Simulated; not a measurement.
# Os4As8, PBE: a self-consistent calculation at fixed positions

Program: an electronic-structure code (development build), plane waves with its own PAW datasets. The cell is strained, with displaced atoms. It was generated, and needn't be a real material.

## Input

Lengths are in Å, energies in eV and positions fractional. Keys for the starting density, mixing and convergence are left out.

```yaml
crystal:
  lattice:
    - [5.226119, 0.078037, -0.155968]
    - [0.089263, 6.070658, 0.115021]
    - [-0.173662, 0.111962, 5.871601]
  atoms:
    - { symbol: Os, position: [0.978399, 0.007243, 0.00915] }
    - { symbol: Os, position: [0.039562, 0.952513, 0.516964] }
    - { symbol: Os, position: [0.513016, 0.500955, 0.201209] }
    - { symbol: Os, position: [0.492045, 0.496638, 0.782426] }
    - { symbol: As, position: [0.161727, 0.382045, 0.996384] }
    - { symbol: As, position: [0.12833, 0.379593, 0.483066] }
    - { symbol: As, position: [0.804045, 0.62339, 0.986769] }
    - { symbol: As, position: [0.846437, 0.648541, 0.486255] }
    - { symbol: As, position: [0.651471, 0.113862, 0.276493] }
    - { symbol: As, position: [0.649598, 0.134104, 0.696215] }
    - { symbol: As, position: [0.37352, 0.867677, 0.216548] }
    - { symbol: As, position: [0.362271, 0.85657, 0.737001] }
kpoints:
  mp_grid: { grid: [4, 3, 3], shift: [0.0, 0.0, 0.5] }
magnetization:
  spin_polarized: false
scf:
  occupations: { method: fermi_dirac }
  lower_state_search: "off"
hamiltonian:
  pseudopotentials: { kind: paw }
  xc: pbe
basis:
  ecutwfc: 420
```

## Result

- Free energy: -84380.1549 eV per cell, -7031.6796 eV per atom (its zero depends on the PAW datasets)
- Energy extrapolated to zero smearing: -84380.0974 eV per cell
- Valence electrons: 184
- k-points at the start of the run: 19
- Spin: not polarised

Electrons near each atom are the smooth valence density's integral over a sphere (radii in Å: Os 1.40, As 1.40). The spheres may overlap, only waves up to 11 Å⁻¹ are summed, and the values aren't ionic charges.

| Atom | Electrons |
|---|---|
| Os 1 | 15.03 |
| Os 2 | 15.59 |
| Os 3 | 15.68 |
| Os 4 | 15.72 |
| As 5 | 14.83 |
| As 6 | 14.39 |
| As 7 | 15.29 |
| As 8 | 14.92 |
| As 9 | 14.77 |
| As 10 | 14.57 |
| As 11 | 14.78 |
| As 12 | 15.07 |

Long-wave Fourier components of the smooth valence density, as the integral over the cell of the density times exp(-iG·r), in electrons:

| h k l | d, Å | Re | Im |
|---|---|---|---|
| 0 1 0 | 6.065 | -1.48 | 6.75 |
| 0 0 1 | 5.860 | 2.24 | -0.44 |
| 1 0 0 | 5.217 | -5.47 | 3.29 |
| 0 1 1 | 4.300 | -10.9 | -0.94 |
| 0 1 -1 | 4.134 | -9.36 | 1.15 |
| 1 0 -1 | 4.019 | -10.2 | -1.08 |
| 1 1 0 | 4.018 | 7.29 | -0.41 |
| 1 -1 0 | 3.895 | 8.20 | 1.76 |
| 1 0 1 | 3.785 | -5.37 | -1.30 |
| 1 -1 -1 | 3.354 | 11.6 | 5.78 |
| 1 1 -1 | 3.346 | 6.12 | -12.8 |
| 1 1 1 | 3.283 | 4.90 | -3.92 |
| 1 -1 1 | 3.144 | 14.9 | 6.94 |
| 0 2 0 | 3.033 | 30.8 | 4.81 |

This state isn't known to be the ground state.
